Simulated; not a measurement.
# O2SeLa2, r2SCAN: a self-consistent calculation at fixed positions

Program: an electronic-structure code (development build), plane waves with its own PAW datasets. The cell is a known structure type with other elements put in, then strained and with its atoms displaced. It was generated, and needn't be a real material.

## Input

Lengths are in Å, energies in eV and positions fractional. Keys for the starting density, mixing and convergence are left out.

```yaml
crystal:
  lattice:
    - [4.255391, -0.084112, -0.052485]
    - [-2.200538, 3.4031, 0.159817]
    - [-0.092048, 0.270505, 7.205905]
  atoms:
    - { symbol: O, position: [0.31877, 0.669148, 0.617809] }
    - { symbol: O, position: [0.621917, 0.315742, 0.370754] }
    - { symbol: Se, position: [0.987868, 0.980095, 0.989826] }
    - { symbol: La, position: [0.32609, 0.676373, 0.28722] }
    - { symbol: La, position: [0.664169, 0.345945, 0.717893] }
kpoints:
  mp_grid: { grid: [5, 5, 3], shift: [0.5, 0.5, 0.5] }
magnetization:
  spin_polarized: false
scf:
  occupations: { method: fermi_dirac }
  lower_state_search: "off"
hamiltonian:
  pseudopotentials: { kind: paw }
  xc: r2scan
basis:
  ecutwfc: 500
```

## Result

- Free energy: -19156.0159 eV per cell, -3831.2032 eV per atom (its zero depends on the PAW datasets)
- Energy extrapolated to zero smearing: -19156.0159 eV per cell
- Valence electrons: 50
- k-points at the start of the run: 38
- Spin: not polarised

Electrons near each atom are the smooth valence density's integral over a sphere (radii in Å: O 0.95, Se 1.40, La 1.40). The spheres may overlap, only waves up to 11 Å⁻¹ are summed, and the values aren't ionic charges.

| Atom | Electrons |
|---|---|
| O 1 | 5.70 |
| O 2 | 5.71 |
| Se 3 | 15.21 |
| La 4 | 8.24 |
| La 5 | 8.19 |

Long-wave Fourier components of the smooth valence density, as the integral over the cell of the density times exp(-iG·r), in electrons:

| h k l | d, Å | Re | Im |
|---|---|---|---|
| 0 0 1 | 7.188 | 2.82 | 0.72 |
| 1 -1 0 | 3.657 | 2.10 | -1.83 |
| 0 0 2 | 3.594 | 2.83 | 1.89 |
| 1 0 0 | 3.527 | 1.27 | -0.34 |
| 0 1 0 | 3.352 | 2.35 | 1.60 |
| 1 -1 -1 | 3.343 | 14.2 | -1.18 |
| 1 0 1 | 3.194 | 13.9 | 3.61 |
| 1 -1 1 | 3.182 | 17.2 | 0.43 |
| 1 0 -1 | 3.140 | 18.2 | 0.30 |
| 0 1 1 | 3.131 | 16.4 | 1.20 |
| 0 1 -1 | 2.953 | 13.7 | 1.07 |
| 1 -1 -2 | 2.646 | 7.59 | -1.58 |
| 0 1 2 | 2.550 | 17.1 | 3.24 |
| 1 0 2 | 2.545 | 7.79 | 0.26 |

This state isn't known to be the ground state.
